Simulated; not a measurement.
# Se4Cm2, PBE: a self-consistent calculation at fixed positions

Program: an electronic-structure code (development build), plane waves with its own PAW datasets. The cell is a known structure type with other elements put in, then strained and with its atoms displaced. It was generated, and needn't be a real material.

## Input

Lengths are in Å, energies in eV and positions fractional. Keys for the starting density, mixing and convergence are left out.

```yaml
crystal:
  lattice:
    - [3.928348, -0.079604, -0.062367]
    - [-0.079604, 4.023661, -0.097836]
    - [-0.127244, -0.199609, 8.604613]
  atoms:
    - { symbol: Se, position: [0.010579, 0.96292, 0.036891] }
    - { symbol: Se, position: [0.427295, 0.532827, 0.030683] }
    - { symbol: Se, position: [0.602339, 0.964412, 0.601601] }
    - { symbol: Se, position: [0.036732, 0.538732, 0.359597] }
    - { symbol: Cm, position: [0.472654, 0.0222, 0.275126], spin: 7, spin_axis: [-0.17733, -0.8382, 0.51572] }
    - { symbol: Cm, position: [0.018713, 0.471951, 0.725728], spin: 7, spin_axis: [0.87995, 0.37073, -0.29706] }
kpoints:
  mp_grid: { grid: [5, 5, 2], shift: [0.5, 0.5, 0.0] }
magnetization:
  noncollinear: true
  spin_orbit: false
scf:
  occupations: { method: fermi_dirac }
hamiltonian:
  pseudopotentials: { kind: paw }
  xc: pbe
basis:
  ecutwfc: 420
```

## Result

- Free energy: -54271.6525 eV per cell, -9045.2754 eV per atom (its zero depends on the PAW datasets)
- Energy extrapolated to zero smearing: -54271.6148 eV per cell
- Valence electrons: 100
- k-points at the start of the run: 26
- Spin: spinor wavefunctions
- Total spin moment of the cell: about (10.9, -7.1, 3.3) μB

Electrons near each atom are the smooth valence density's integral over a sphere (radii in Å: Se 1.40, Cm 1.40). The spheres may overlap, only waves up to 11 Å⁻¹ are summed, and the values aren't ionic charges. The spin moments are the program's own, under a smooth weight round each atom that overlaps its neighbours', so an atom can show some of a neighbour's spin and they needn't add up to the total.

| Atom | Electrons | Spin moment (x, y, z), μB |
|---|---|---|
| Se 1 | 15.15 | -0.01, 0.00, 0.00 |
| Se 2 | 15.13 | -0.01, 0.01, 0.00 |
| Se 3 | 15.18 | 0.01, -0.01, 0.00 |
| Se 4 | 15.20 | 0.02, -0.02, 0.01 |
| Cm 5 | 15.57 | 4.16, -3.86, 1.95 |
| Cm 6 | 15.34 | 5.48, -2.43, 0.98 |

Long-wave Fourier components of the smooth valence density, as its integral over the cell times exp(-iG·r), in electrons:

| h k l | d, Å | Re | Im |
|---|---|---|---|
| 0 0 1 | 8.594 | 2.69 | -9.11 |
| 0 0 2 | 4.297 | 0.70 | -10.3 |
| 0 1 0 | 4.018 | 0.13 | 7.57 |
| 1 0 0 | 3.925 | 3.48 | -5.13 |
| 0 1 -1 | 3.709 | -4.45 | 8.18 |
| 1 0 -1 | 3.614 | 9.75 | -16.0 |
| 0 1 1 | 3.574 | -0.06 | -4.53 |
| 1 0 1 | 3.527 | -6.88 | -3.26 |
| 0 1 -2 | 3.008 | 3.09 | 23.0 |
| 1 0 -2 | 2.945 | -10.7 | -11.8 |
| 1 -1 0 | 2.867 | -16.5 | 11.2 |
| 0 1 2 | 2.866 | 6.04 | -8.17 |
| 0 0 3 | 2.865 | 37.9 | -7.55 |
| 1 0 2 | 2.853 | 2.76 | 11.5 |

This state isn't known to be the ground state. An open f shell has many self-consistent states, and a run often ends in a higher one.
